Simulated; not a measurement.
# I2Li2O4H8, a composed functional: a self-consistent calculation at fixed positions

Program: an electronic-structure code (development build), plane waves with its own PAW datasets. The cell is a slab in vacuum. It was generated, and needn't be a real material.

## Input

Lengths are in Å, energies in eV and positions fractional. Keys for the starting density, mixing and convergence are left out.

```yaml
crystal:
  lattice:
    - [5.481686, 0.0, 0.0]
    - [-1.554873, -6.932795, 0.0]
    - [0.0, 0.0, 21.84772369]
  atoms:
    - { symbol: I, position: [0.273276, 0.194815, 0.38905655] }
    - { symbol: I, position: [0.879054, 0.617659, 0.46374801] }
    - { symbol: Li, position: [0.509807, 0.223494, 0.5230007] }
    - { symbol: Li, position: [0.012366, 0.176976, 0.58797416] }
    - { symbol: O, position: [0.260313, 0.000706, 0.56006131] }
    - { symbol: O, position: [0.279907, 0.397084, 0.55415046] }
    - { symbol: O, position: [0.794764, 0.099157, 0.50116059] }
    - { symbol: O, position: [0.73673, 0.290599, 0.61094345] }
    - { symbol: H, position: [0.199457, 0.91, 0.52251907] }
    - { symbol: H, position: [0.332346, 0.474405, 0.5854605] }
    - { symbol: H, position: [0.372086, 0.939348, 0.58315302] }
    - { symbol: H, position: [0.163572, 0.453718, 0.52866832] }
    - { symbol: H, position: [0.753478, 0.945988, 0.50436528] }
    - { symbol: H, position: [0.764762, 0.436216, 0.60833878] }
    - { symbol: H, position: [0.832801, 0.113898, 0.45948984] }
    - { symbol: H, position: [0.316007, 0.696847, 0.39567052] }
kpoints:
  mp_grid: { grid: [4, 3, 1], shift: [0.0, 0.0, 0.0] }
magnetization:
  spin_polarized: false
scf:
  occupations: { method: cold, width: 0.2671 }
  lower_state_search: "off"
hamiltonian:
  pseudopotentials: { kind: paw }
  xc:
    exchange: { pbe: { weight: 1.0, kappa: 1.096, mu: 0.1997 } }
    correlation: pbe
efield:
  axis: 3
  dipole_correction: true
basis:
  ecutwfc: 420
```

## Result

- Free energy: -17801.9719 eV per cell, -1112.6232 eV per atom (its zero depends on the PAW datasets)
- Energy extrapolated to zero smearing: -17802.0475 eV per cell
- Valence electrons: 72
- k-points at the start of the run: 7
- Spin: not polarised

Electrons near each atom are the smooth valence density's integral over a sphere (radii in Å: I 1.40, Li 1.40, O 0.95, H 0.66). The spheres may overlap, only waves up to 11 Å⁻¹ are summed, and the values aren't ionic charges.

| Atom | Electrons |
|---|---|
| I 1 | 15.00 |
| I 2 | 15.00 |
| Li 3 | 3.08 |
| Li 4 | 3.10 |
| O 5 | 5.94 |
| O 6 | 6.08 |
| O 7 | 5.96 |
| O 8 | 5.73 |
| H 9 | 0.85 |
| H 10 | 1.29 |
| H 11 | 1.05 |
| H 12 | 0.98 |
| H 13 | 0.84 |
| H 14 | 0.96 |
| H 15 | 1.13 |
| H 16 | 0.39 |

Long-wave Fourier components of the smooth valence density, as its integral over the cell times exp(-iG·r), in electrons:

| h k l | d, Å | Re | Im |
|---|---|---|---|
| 0 0 1 | 21.848 | -63.5 | -3.51 |
| 0 0 2 | 10.924 | 41.9 | 4.46 |
| 0 0 3 | 7.283 | -16.9 | -2.18 |
| 0 1 0 | 6.933 | -0.03 | -21.2 |
| 0 1 1 | 6.608 | 0.80 | 15.0 |
| 0 1 -1 | 6.608 | 0.48 | 17.1 |
| 0 1 2 | 5.854 | -4.02 | -3.30 |
| 0 1 -2 | 5.854 | -0.09 | -3.93 |
| 0 0 4 | 5.462 | -2.06 | -1.71 |
| 1 0 0 | 5.349 | 7.79 | -5.34 |
| 1 0 1 | 5.195 | -14.5 | 1.78 |
| 1 0 -1 | 5.195 | -1.39 | 3.83 |
| 0 1 3 | 5.021 | 9.07 | -6.86 |
| 0 1 -3 | 5.021 | -2.49 | -12.3 |

This state isn't known to be the ground state.
